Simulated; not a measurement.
# P6Zn6Pr2, a composed functional: a self-consistent calculation at fixed positions

Program: an electronic-structure code (development build), plane waves with its own PAW datasets. The cell is a slab in vacuum. It was generated, and needn't be a real material.

## Input

Lengths are in Å, energies in eV and positions fractional. Keys for the starting density, mixing and convergence are left out.

```yaml
crystal:
  lattice:
    - [4.031143, 0.0, 0.0]
    - [2.004055, -3.488553, 0.0]
    - [0.0, 0.0, 29.711338]
  atoms:
    - { symbol: P, position: [0.357443, 0.340871, 0.517306] }
    - { symbol: P, position: [0.658101, 0.678308, 0.184506] }
    - { symbol: P, position: [0.325803, 0.347542, 0.068728] }
    - { symbol: P, position: [0.696038, 0.674473, 0.402603] }
    - { symbol: Zn, position: [0.340319, 0.332222, 0.215008] }
    - { symbol: Zn, position: [0.683636, 0.689195, 0.546666] }
    - { symbol: Zn, position: [0.333813, 0.377769, 0.373431] }
    - { symbol: Zn, position: [0.678338, 0.671547, 0.040804] }
    - { symbol: Zn, position: [0.350961, 0.38449, 0.626115] }
    - { symbol: Zn, position: [0.698722, 0.67079, 0.296947] }
    - { symbol: P, position: [0.357515, 0.346804, 0.289596] }
    - { symbol: P, position: [0.692891, 0.727136, 0.630429] }
    - { symbol: Pr, position: [0.012756, 0.006638, 0.128908] }
    - { symbol: Pr, position: [0.018613, 0.032723, 0.460736] }
kpoints:
  mp_grid: { grid: [5, 5, 1], shift: [0.0, 0.5, 0.0] }
magnetization:
  spin_polarized: false
scf:
  occupations: { method: gaussian, width: 0.1246 }
  lower_state_search: "off"
hamiltonian:
  pseudopotentials: { kind: paw }
  xc:
    exchange: { pbe: { weight: 1.0, kappa: 0.524, mu: 0.1135 } }
    correlation: lyp
basis:
  ecutwfc: 420
```

## Result

- Free energy: -37653.5721 eV per cell, -2689.5409 eV per atom (its zero depends on the PAW datasets)
- Energy extrapolated to zero smearing: -37653.4228 eV per cell
- Valence electrons: 128
- k-points at the start of the run: 13
- Spin: not polarised

Electrons near each atom are the smooth valence density's integral over a sphere (radii in Å: P 1.39, Zn 1.40, Pr 1.40). The spheres may overlap, only waves up to 11 Å⁻¹ are summed, and the values aren't ionic charges.

| Atom | Electrons |
|---|---|
| P 1 | 4.61 |
| P 2 | 4.64 |
| P 3 | 4.57 |
| P 4 | 4.62 |
| Zn 5 | 11.44 |
| Zn 6 | 11.30 |
| Zn 7 | 11.28 |
| Zn 8 | 11.14 |
| Zn 9 | 11.39 |
| Zn 10 | 11.41 |
| P 11 | 4.78 |
| P 12 | 4.52 |
| Pr 13 | 10.47 |
| Pr 14 | 10.46 |

Long-wave Fourier components of the smooth valence density, as its integral over the cell times exp(-iG·r), in electrons:

| h k l | d, Å | Re | Im |
|---|---|---|---|
| 0 0 1 | 29.711 | -28.2 | -45.2 |
| 0 0 2 | 14.856 | 11.2 | -23.5 |
| 0 0 3 | 9.904 | 2.22 | 2.01 |
| 0 0 4 | 7.428 | -8.06 | -13.4 |
| 0 0 5 | 5.942 | 6.08 | -11.2 |
| 0 0 6 | 4.952 | 1.02 | -2.88 |
| 0 0 7 | 4.245 | -9.74 | -9.41 |
| 0 0 8 | 3.714 | 2.21 | -14.1 |
| 1 0 0 | 3.495 | -18.9 | 1.54 |
| 0 1 0 | 3.489 | -22.9 | 3.16 |
| 1 1 0 | 3.485 | -19.5 | 4.15 |
| 1 0 1 | 3.471 | 4.59 | 7.72 |
| 1 0 -1 | 3.471 | 7.67 | 1.32 |
| 0 1 1 | 3.465 | 5.77 | 8.69 |

This state isn't known to be the ground state.
